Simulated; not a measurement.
# SbF2, a composed functional: a self-consistent calculation at fixed positions

Program: an electronic-structure code (development build), plane waves with its own PAW datasets. The system is an isolated atom, molecule or cluster in a periodic box.

## Input

Lengths are in Å, energies in eV and positions fractional. Keys for the starting density, mixing and convergence are left out.

```yaml
crystal:
  lattice:
    - [10.420449, 0.0, 0.0]
    - [0.0, 10.420449, 0.0]
    - [0.0, 0.0, 10.420449]
  atoms:
    - { symbol: Sb, position: [0.5, 0.5, 0.5] }
    - { symbol: F, position: [0.642121701, 0.5, 0.598594162] }
    - { symbol: F, position: [0.357878299, 0.5, 0.598594162] }
kpoints:
  mp_grid: { grid: [1, 1, 1], shift: [0, 0, 0] }
magnetization:
  spin_polarized: true
scf:
  occupations: { method: fermi_dirac }
hamiltonian:
  pseudopotentials: { kind: paw }
  xc: { preset: r2scan0, exx: 0.169 }
basis:
  ecutwfc: 500
```

## Result

- Free energy: -8116.3966 eV per cell, -2705.4655 eV per atom (its zero depends on the PAW datasets)
- Valence electrons: 29
- k-points at the start of the run: 1
- Spin: collinear
- Total spin moment of the cell: about 1.0 μB

Electrons near each atom are the smooth valence density's integral over a sphere (radii in Å: Sb 1.40, F 0.96). The spheres may overlap, only waves up to 11 Å⁻¹ are summed, and the values aren't ionic charges. The spin moments are the program's own, from other spheres that don't overlap.

| Atom | Electrons | Spin moment, μB |
|---|---|---|
| Sb 1 | 13.73 | 0.06 |
| F 2 | 6.82 | 0.05 |
| F 3 | 6.82 | 0.05 |

Long-wave Fourier components of the smooth valence density, as its integral over the cell times exp(-iG·r), in electrons:

| h k l | d, Å | Re | Im |
|---|---|---|---|
| 0 0 1 | 10.420 | -25.3 | 8.12 |
| 0 1 0 | 10.420 | -27.9 | 0.00 |
| 1 0 0 | 10.420 | -22.6 | 0.00 |
| 0 1 1 | 7.368 | 24.3 | -7.94 |
| 0 1 -1 | 7.368 | 24.3 | 7.94 |
| 1 0 1 | 7.368 | 20.2 | -4.89 |
| 1 0 -1 | 7.368 | 20.2 | 4.89 |
| 1 1 0 | 7.368 | 21.7 | 0.00 |
| 1 -1 0 | 7.368 | 21.7 | 0.00 |
| 1 1 1 | 6.016 | -19.3 | 4.80 |
| 1 1 -1 | 6.016 | -19.3 | -4.80 |
| 1 -1 1 | 6.016 | -19.3 | 4.80 |
| 1 -1 -1 | 6.016 | -19.3 | -4.80 |
| 0 0 2 | 5.210 | 16.3 | -12.3 |

This state isn't known to be the ground state.
